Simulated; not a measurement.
# Pd4Pt4Ce4, a composed functional: a self-consistent calculation at fixed positions

Program: an electronic-structure code (development build), plane waves with its own PAW datasets. The cell is a known structure type with other elements put in, then strained and with its atoms displaced. It was generated, and needn't be a real material.

## Input

Lengths are in Å, energies in eV and positions fractional. Keys for the starting density, mixing and convergence are left out.

```yaml
crystal:
  lattice:
    - [7.270305, 0.02068, 0.021237]
    - [0.012833, 4.466161, 0.008518]
    - [0.022932, 0.014822, 7.774244]
  atoms:
    - { symbol: Pd, position: [0.133194, 0.22059, 0.072559] }
    - { symbol: Pd, position: [0.359055, 0.749565, 0.570421] }
    - { symbol: Pd, position: [0.677475, 0.243192, 0.440876] }
    - { symbol: Pd, position: [0.845592, 0.767949, 0.92254] }
    - { symbol: Pt, position: [0.268041, 0.231394, 0.37905] }
    - { symbol: Pt, position: [0.209975, 0.78855, 0.899152] }
    - { symbol: Pt, position: [0.771969, 0.259456, 0.094526] }
    - { symbol: Pt, position: [0.709311, 0.772455, 0.607141] }
    - { symbol: Ce, position: [0.035706, 0.219838, 0.699432] }
    - { symbol: Ce, position: [0.472114, 0.761622, 0.180124] }
    - { symbol: Ce, position: [0.531247, 0.254165, 0.808982] }
    - { symbol: Ce, position: [0.985983, 0.752215, 0.3343] }
kpoints:
  mp_grid: { grid: [3, 4, 3], shift: [0.5, 0.5, 0.5] }
magnetization:
  spin_polarized: false
scf:
  occupations: { method: methfessel_paxton, width: 0.0205 }
  lower_state_search: standard
hamiltonian:
  pseudopotentials: { kind: paw }
  xc: { exchange: r2scan, correlation: pbe }
basis:
  ecutwfc: 500
```

## Result

- Free energy: -104444.3616 eV per cell, -8703.6968 eV per atom (its zero depends on the PAW datasets)
- Energy extrapolated to zero smearing: -104444.3615 eV per cell
- Valence electrons: 192
- k-points at the start of the run: 18
- Spin: not polarised

Electrons near each atom are the smooth valence density's integral over a sphere (radii in Å: Pd 1.40, Pt 1.40, Ce 1.40). The spheres may overlap, only waves up to 11 Å⁻¹ are summed, and the values aren't ionic charges.

| Atom | Electrons |
|---|---|
| Pd 1 | 17.54 |
| Pd 2 | 17.39 |
| Pd 3 | 17.41 |
| Pd 4 | 17.44 |
| Pt 5 | 17.08 |
| Pt 6 | 17.18 |
| Pt 7 | 17.09 |
| Pt 8 | 17.20 |
| Ce 9 | 9.32 |
| Ce 10 | 9.26 |
| Ce 11 | 9.30 |
| Ce 12 | 9.27 |

Long-wave Fourier components of the smooth valence density, as its integral over the cell times exp(-iG·r), in electrons:

| h k l | d, Å | Re | Im |
|---|---|---|---|
| 0 0 1 | 7.774 | 0.91 | 2.18 |
| 1 0 0 | 7.270 | 3.08 | 2.23 |
| 1 0 1 | 5.326 | 24.3 | -2.88 |
| 1 0 -1 | 5.295 | 31.8 | 1.08 |
| 0 1 0 | 4.466 | 13.1 | -0.17 |
| 0 0 2 | 3.887 | 30.3 | 1.04 |
| 0 1 1 | 3.879 | -30.0 | 0.43 |
| 0 1 -1 | 3.866 | 34.3 | -4.17 |
| 1 1 0 | 3.815 | 5.23 | -8.16 |
| 1 -1 0 | 3.796 | 1.43 | 0.18 |
| 2 0 0 | 3.635 | -41.7 | -6.16 |
| 1 0 2 | 3.436 | 12.9 | 12.8 |
| 1 1 1 | 3.433 | 0.53 | -1.11 |
| 1 0 -2 | 3.420 | -10.4 | -0.90 |

This state isn't known to be the ground state.
